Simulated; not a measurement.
# MgH, PBE: a self-consistent calculation at fixed positions

Program: an electronic-structure code (development build), plane waves with its own PAW datasets. The cell is a known structure type with other elements put in, at an estimated volume. It was generated, and needn't be a real material.

## Input

Lengths are in Å, energies in eV and positions fractional. Keys for the starting density, mixing and convergence are left out.

```yaml
crystal:
  lattice:
    - [0.0, 2.091468, 2.091468]
    - [2.091468, 0.0, 2.091468]
    - [2.091468, 2.091468, 0.0]
  atoms:
    - { symbol: Mg, position: [0.0, 0.0, 0.0] }
    - { symbol: H, position: [0.5, 0.5, 0.5] }
kpoints:
  mp_grid: { grid: [7, 7, 7], shift: [0.0, 0.0, 0.0] }
magnetization:
  spin_polarized: false
scf:
  occupations: { method: methfessel_paxton, width: 0.1112 }
  lower_state_search: "off"
hamiltonian:
  pseudopotentials: { kind: paw }
  xc: pbe
basis:
  ecutwfc: 420
```

## Result

- Free energy: -1938.9662 eV per cell, -969.4831 eV per atom (its zero depends on the PAW datasets)
- Energy extrapolated to zero smearing: -1938.9661 eV per cell
- Valence electrons: 11
- k-points at the start of the run: 20
- Spin: not polarised

Electrons near each atom are the smooth valence density's integral over a sphere (radii in Å: Mg 1.40, H 0.66). The spheres may overlap, only waves up to 11 Å⁻¹ are summed, and the values aren't ionic charges.

| Atom | Electrons |
|---|---|
| Mg 1 | 9.29 |
| H 2 | 0.66 |

Long-wave Fourier components of the smooth valence density, as its integral over the cell times exp(-iG·r), in electrons:

| h k l | d, Å | Re | Im |
|---|---|---|---|
| 0 0 1 | 2.415 | 5.82 | 0.00 |
| 0 1 0 | 2.415 | 5.82 | 0.00 |
| 1 0 0 | 2.415 | 5.82 | 0.00 |
| 1 1 1 | 2.415 | 5.82 | 0.00 |
| 0 1 1 | 2.091 | 6.36 | 0.00 |
| 1 0 1 | 2.091 | 6.36 | 0.00 |
| 1 1 0 | 2.091 | 6.36 | 0.00 |
| 0 1 -1 | 1.479 | 4.75 | 0.00 |
| 1 0 -1 | 1.479 | 4.75 | 0.00 |
| 1 1 2 | 1.479 | 4.75 | 0.00 |
| 1 2 1 | 1.479 | 4.75 | 0.00 |
| 1 -1 0 | 1.479 | 4.75 | 0.00 |
| 2 1 1 | 1.479 | 4.75 | 0.00 |
| 0 1 2 | 1.261 | 3.55 | 0.00 |

This state isn't known to be the ground state.
